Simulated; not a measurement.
# Mn2O4, PBE: a self-consistent calculation at fixed positions

Program: an electronic-structure code (development build), plane waves with its own PAW datasets. The cell is strained, with displaced atoms. It was generated, and needn't be a real material.

## Input

Lengths are in Å, energies in eV and positions fractional. Keys for the starting density, mixing and convergence are left out.

```yaml
crystal:
  lattice:
    - [4.378621, -0.001619, -0.001021]
    - [-0.001619, 4.377363, 0.002139]
    - [-0.000667, 0.001397, 2.860493]
  atoms:
    - { symbol: Mn, position: [0.972422, 0.990505, 0.973274] }
    - { symbol: Mn, position: [0.468714, 0.518729, 0.427386] }
    - { symbol: O, position: [0.263544, 0.280016, 0.046851] }
    - { symbol: O, position: [0.217872, 0.819778, 0.456035] }
    - { symbol: O, position: [0.63957, 0.684382, 0.972552] }
    - { symbol: O, position: [0.770242, 0.206529, 0.438769] }
kpoints:
  mp_grid: { grid: [4, 4, 6], shift: [0.5, 0.5, 0.0] }
magnetization:
  spin_polarized: false
scf:
  occupations: { method: fermi_dirac }
  lower_state_search: "off"
hamiltonian:
  pseudopotentials: { kind: paw }
  xc: pbe
basis:
  ecutwfc: 420
```

## Result

- Free energy: -10065.0618 eV per cell, -1677.5103 eV per atom (its zero depends on the PAW datasets)
- Energy extrapolated to zero smearing: -10064.9524 eV per cell
- Valence electrons: 54
- k-points at the start of the run: 48
- Spin: not polarised

Electrons near each atom are the smooth valence density's integral over a sphere (radii in Å: Mn 1.40, O 0.95). The spheres may overlap, only waves up to 11 Å⁻¹ are summed, and the values aren't ionic charges.

| Atom | Electrons |
|---|---|
| Mn 1 | 15.79 |
| Mn 2 | 17.04 |
| O 3 | 5.72 |
| O 4 | 5.77 |
| O 5 | 5.81 |
| O 6 | 5.68 |

Long-wave Fourier components of the smooth valence density, as its integral over the cell times exp(-iG·r), in electrons:

| h k l | d, Å | Re | Im |
|---|---|---|---|
| 1 0 0 | 4.379 | -1.99 | -1.39 |
| 0 1 0 | 4.377 | 0.64 | 1.47 |
| 1 -1 0 | 3.097 | 21.2 | 5.20 |
| 1 1 0 | 3.095 | 23.0 | 0.01 |
| 0 0 1 | 2.861 | 1.14 | -6.04 |
| 0 1 1 | 2.396 | 10.2 | 3.99 |
| 1 0 -1 | 2.395 | 14.6 | -2.15 |
| 1 0 1 | 2.394 | 10.3 | 6.95 |
| 0 1 -1 | 2.393 | 13.5 | -4.94 |
| 2 0 0 | 2.189 | 4.94 | 2.65 |
| 0 2 0 | 2.189 | 5.61 | -1.37 |
| 1 -1 -1 | 2.102 | 11.5 | 1.19 |
| 1 1 1 | 2.101 | -9.02 | -4.05 |
| 1 -1 1 | 2.100 | 13.1 | -0.03 |

This state isn't known to be the ground state.
